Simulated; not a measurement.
# Ti6Os6, a composed functional: a self-consistent calculation at fixed positions

Program: an electronic-structure code (development build), plane waves with its own PAW datasets. The cell is a slab in vacuum. It was generated, and needn't be a real material.

## Input

Lengths are in Å, energies in eV and positions fractional. Keys for the starting density, mixing and convergence are left out.

```yaml
crystal:
  lattice:
    - [3.105763, 0.0, 0.0]
    - [-0.022349, 3.078714, 0.0]
    - [0.0, 0.0, 31.124503]
  atoms:
    - { symbol: Ti, position: [0.500608, 0.440279, 0.07332] }
    - { symbol: Ti, position: [0.50761, 0.482509, 0.173661] }
    - { symbol: Ti, position: [0.546736, 0.489474, 0.27548] }
    - { symbol: Ti, position: [0.555742, 0.500994, 0.374835] }
    - { symbol: Ti, position: [0.554475, 0.496906, 0.474223] }
    - { symbol: Ti, position: [0.578696, 0.463414, 0.574261] }
    - { symbol: Os, position: [0.003205, 0.005713, 0.027707] }
    - { symbol: Os, position: [0.005673, 0.987675, 0.124563] }
    - { symbol: Os, position: [0.0346, 0.946759, 0.226741] }
    - { symbol: Os, position: [1.7e-05, 0.95513, 0.326705] }
    - { symbol: Os, position: [0.025708, 0.976511, 0.4248] }
    - { symbol: Os, position: [0.041231, 0.976169, 0.524202] }
kpoints:
  mp_grid: { grid: [6, 6, 1], shift: [0.5, 0.0, 0.0] }
magnetization:
  spin_polarized: false
scf:
  occupations: { method: fermi_dirac }
  lower_state_search: "off"
hamiltonian:
  pseudopotentials: { kind: paw }
  xc: { exchange: { b88: 0.14, pbe: 0.86 }, correlation: pbe }
basis:
  ecutwfc: 420
```

## Result

- Free energy: -83346.3255 eV per cell, -6945.5271 eV per atom (its zero depends on the PAW datasets)
- Energy extrapolated to zero smearing: -83346.2305 eV per cell
- Valence electrons: 168
- k-points at the start of the run: 18
- Spin: not polarised

Electrons near each atom are the smooth valence density's integral over a sphere (radii in Å: Ti 1.40, Os 1.40). The spheres may overlap, only waves up to 11 Å⁻¹ are summed, and the values aren't ionic charges.

| Atom | Electrons |
|---|---|
| Ti 1 | 11.42 |
| Ti 2 | 11.24 |
| Ti 3 | 11.33 |
| Ti 4 | 11.40 |
| Ti 5 | 11.32 |
| Ti 6 | 10.88 |
| Os 7 | 14.73 |
| Os 8 | 14.95 |
| Os 9 | 14.93 |
| Os 10 | 15.00 |
| Os 11 | 14.98 |
| Os 12 | 14.93 |

Long-wave Fourier components of the smooth valence density, as its integral over the cell times exp(-iG·r), in electrons:

| h k l | d, Å | Re | Im |
|---|---|---|---|
| 0 0 1 | 31.125 | -24.6 | -81.3 |
| 0 0 2 | 15.562 | 22.3 | -13.8 |
| 0 0 3 | 10.375 | -12.7 | -12.9 |
| 0 0 4 | 7.781 | 7.82 | -20.4 |
| 0 0 5 | 6.225 | -1.37 | -1.07 |
| 0 0 6 | 5.187 | -2.83 | -14.8 |
| 0 0 7 | 4.446 | 5.30 | -2.74 |
| 0 0 8 | 3.891 | -4.05 | -6.74 |
| 0 0 9 | 3.458 | 7.32 | -9.04 |
| 0 0 10 | 3.112 | -5.27 | -11.3 |
| 1 0 0 | 3.106 | 12.9 | 4.76 |
| 1 0 1 | 3.090 | 4.85 | -12.8 |
| 1 0 -1 | 3.090 | 3.67 | 3.51 |
| 0 1 0 | 3.079 | 10.9 | 3.04 |

This state isn't known to be the ground state.
